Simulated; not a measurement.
# O, PBE: a self-consistent calculation at fixed positions

Program: an electronic-structure code (development build), plane waves with its own PAW datasets. The system is an isolated atom, molecule or cluster in a periodic box.

## Input

Lengths are in Å, energies in eV and positions fractional. Keys for the starting density, mixing and convergence are left out.

```yaml
crystal:
  lattice:
    - [9.558602, 0.0, 0.0]
    - [0.0, 9.411643, 0.0]
    - [0.0, 0.0, 10.388167]
  atoms:
    - { symbol: O, position: [0.382745, 0.463209, 0.141562] }
kpoints:
  mp_grid: { grid: [1, 1, 1], shift: [0.0, 0.0, 0.0] }
magnetization:
  spin_polarized: false
scf:
  occupations: { method: fermi_dirac, width: 0.0233 }
  lower_state_search: "off"
hamiltonian:
  pseudopotentials: { kind: paw }
  xc: pbe
basis:
  ecutwfc: 420
```

## Result

- Free energy: -560.0466 eV per cell, -560.0466 eV per atom (its zero depends on the PAW datasets)
- Energy extrapolated to zero smearing: -560.0021 eV per cell
- Valence electrons: 6
- k-points at the start of the run: 1
- Spin: not polarised

Electrons near each atom are the smooth valence density's integral over a sphere (radii in Å: O 0.95). The spheres may overlap, only waves up to 11 Å⁻¹ are summed, and the values aren't ionic charges.

| Atom | Electrons |
|---|---|
| O 1 | 5.00 |

Long-wave Fourier components of the smooth valence density, as its integral over the cell times exp(-iG·r), in electrons:

| h k l | d, Å | Re | Im |
|---|---|---|---|
| 0 0 1 | 10.388 | 3.66 | -4.51 |
| 1 0 0 | 9.559 | -4.27 | -3.88 |
| 0 1 0 | 9.412 | -5.61 | -1.32 |
| 1 0 1 | 7.034 | -5.52 | 0.85 |
| 1 0 -1 | 7.034 | 0.31 | -5.58 |
| 0 1 1 | 6.975 | -4.41 | 3.41 |
| 0 1 -1 | 6.975 | -2.43 | -5.02 |
| 1 1 0 | 6.706 | 3.15 | 4.57 |
| 1 -1 0 | 6.706 | 4.86 | 2.69 |
| 1 1 1 | 5.634 | 5.36 | 0.42 |
| 1 1 -1 | 5.634 | -1.52 | 5.16 |
| 1 -1 1 | 5.634 | 4.98 | -2.01 |
| 1 -1 -1 | 5.634 | 0.94 | 5.29 |
| 0 0 2 | 5.194 | -1.09 | -5.16 |

This state isn't known to be the ground state.
